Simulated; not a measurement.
# WSr2O6Co, PBEsol: a self-consistent calculation at fixed positions

Program: an electronic-structure code (development build), plane waves with its own PAW datasets. The cell is strained, with displaced atoms. It was generated, and needn't be a real material.

## Input

Lengths are in Å, energies in eV and positions fractional. Keys for the starting density, mixing and convergence are left out.

```yaml
crystal:
  lattice:
    - [-0.012127, 3.987065, 3.857483]
    - [3.847764, -0.017963, 3.863319]
    - [3.912026, 4.057163, -0.082226]
  atoms:
    - { symbol: W, position: [0.998158, 0.004502, 0.996706] }
    - { symbol: Sr, position: [0.258176, 0.240004, 0.248217] }
    - { symbol: Sr, position: [0.75233, 0.757234, 0.750436] }
    - { symbol: O, position: [0.750986, 0.254594, 0.244145] }
    - { symbol: O, position: [0.2492, 0.74701, 0.260941] }
    - { symbol: O, position: [0.263406, 0.739367, 0.750879] }
    - { symbol: O, position: [0.757207, 0.249713, 0.739914] }
    - { symbol: O, position: [0.247961, 0.25038, 0.746458] }
    - { symbol: O, position: [0.753645, 0.745739, 0.245808] }
    - { symbol: Co, position: [0.507092, 0.51425, 0.491529] }
kpoints:
  mp_grid: { grid: [4, 4, 4], shift: [0.0, 0.0, 0.5] }
magnetization:
  spin_polarized: false
scf:
  occupations: { method: fermi_dirac }
  lower_state_search: "off"
hamiltonian:
  pseudopotentials: { kind: paw }
  xc: pbesol
basis:
  ecutwfc: 420
```

## Result

- Free energy: -25706.7806 eV per cell, -2570.6781 eV per atom (its zero depends on the PAW datasets)
- Energy extrapolated to zero smearing: -25706.7191 eV per cell
- Valence electrons: 87
- k-points at the start of the run: 32
- Spin: not polarised

Electrons near each atom are the smooth valence density's integral over a sphere (radii in Å: W 1.40, Sr 1.40, O 0.95, Co 1.39). The spheres may overlap, only waves up to 11 Å⁻¹ are summed, and the values aren't ionic charges.

| Atom | Electrons |
|---|---|
| W 1 | 13.11 |
| Sr 2 | 8.03 |
| Sr 3 | 8.02 |
| O 4 | 5.71 |
| O 5 | 5.66 |
| O 6 | 5.71 |
| O 7 | 5.68 |
| O 8 | 5.70 |
| O 9 | 5.72 |
| Co 10 | 17.53 |

Long-wave Fourier components of the smooth valence density, as its integral over the cell times exp(-iG·r), in electrons:

| h k l | d, Å | Re | Im |
|---|---|---|---|
| 0 0 1 | 4.630 | -4.85 | -0.56 |
| 0 1 0 | 4.530 | -4.52 | 1.03 |
| 1 0 0 | 4.524 | -4.74 | 0.75 |
| 1 1 1 | 4.503 | -5.29 | 1.21 |
| 1 0 1 | 4.030 | 21.2 | 0.92 |
| 1 1 0 | 3.900 | 21.0 | -2.16 |
| 0 1 1 | 3.885 | 21.1 | -0.64 |
| 0 1 -1 | 2.834 | 18.6 | -2.01 |
| 1 1 2 | 2.815 | 18.7 | 0.26 |
| 1 0 -1 | 2.780 | 18.4 | -0.93 |
| 1 -1 0 | 2.779 | 18.4 | 1.12 |
| 2 1 1 | 2.772 | 18.2 | -2.27 |
| 1 2 1 | 2.726 | 17.8 | -2.74 |
| 1 0 2 | 2.443 | -4.23 | -0.42 |

This state isn't known to be the ground state.
